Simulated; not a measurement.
# MnCo, PBE: a self-consistent calculation at fixed positions

Program: an electronic-structure code (development build), plane waves with its own PAW datasets. The cell is a known structure type with other elements put in, at an estimated volume. It was generated, and needn't be a real material.

## Input

Lengths are in Å, energies in eV and positions fractional. Keys for the starting density, mixing and convergence are left out.

```yaml
crystal:
  lattice:
    - [2.88180587, 0.0, 0.0]
    - [0.0, 2.88180587, 0.0]
    - [0.0, 0.0, 2.88180587]
  atoms:
    - { symbol: Mn, position: [0.0, 0.0, 0.0], spin: 2.82, spin_axis: [-0.31874, -0.90078, -0.29495] }
    - { symbol: Co, position: [0.5, 0.5, 0.5], spin: 1.88, spin_axis: [-0.45619, 0.8254, -0.33259] }
kpoints:
  mp_grid: { grid: [6, 6, 6], shift: [0.5, 0.5, 0.5] }
magnetization:
  noncollinear: true
  spin_orbit: false
scf:
  occupations: { method: fermi_dirac }
hamiltonian:
  pseudopotentials: { kind: paw }
  xc: pbe
basis:
  ecutwfc: 420
```

## Result

The moments were held by a constraint that the input above leaves out: spin_locking {"lock_directions": true}.

- Free energy: -9024.6808 eV per cell, -4512.3404 eV per atom (its zero depends on the PAW datasets)
- Energy extrapolated to zero smearing: -9024.6296 eV per cell
- Valence electrons: 32
- k-points at the start of the run: 10
- Spin: spinor wavefunctions
- Total spin moment of the cell: about (-1.1, -3.0, -1.0) μB

Electrons near each atom are the smooth valence density's integral over a sphere (radii in Å: Mn 1.40, Co 1.39). The spheres may overlap, only waves up to 11 Å⁻¹ are summed, and the values aren't ionic charges. The spin moments are the program's own, under a smooth weight round each atom that overlaps its neighbours', so an atom can show some of a neighbour's spin and they needn't add up to the total.

| Atom | Electrons | Spin moment (x, y, z), μB |
|---|---|---|
| Mn 1 | 14.61 | -0.98, -2.77, -0.91 |
| Co 2 | 16.85 | -0.04, -0.10, -0.03 |

Long-wave Fourier components of the smooth valence density, as its integral over the cell times exp(-iG·r), in electrons:

| h k l | d, Å | Re | Im |
|---|---|---|---|
| 0 0 1 | 2.882 | -2.23 | 0.00 |
| 0 1 0 | 2.882 | -2.23 | 0.00 |
| 1 0 0 | 2.882 | -2.23 | 0.00 |
| 0 1 1 | 2.038 | 17.3 | 0.00 |
| 0 1 -1 | 2.038 | 17.3 | 0.00 |
| 1 0 1 | 2.038 | 17.3 | 0.00 |
| 1 0 -1 | 2.038 | 17.3 | 0.00 |
| 1 1 0 | 2.038 | 17.3 | 0.00 |
| 1 -1 0 | 2.038 | 17.3 | 0.00 |
| 1 1 1 | 1.664 | -1.91 | 0.00 |
| 1 1 -1 | 1.664 | -1.91 | 0.00 |
| 1 -1 1 | 1.664 | -1.91 | 0.00 |
| 1 -1 -1 | 1.664 | -1.91 | 0.00 |
| 0 0 2 | 1.441 | 11.6 | 0.00 |
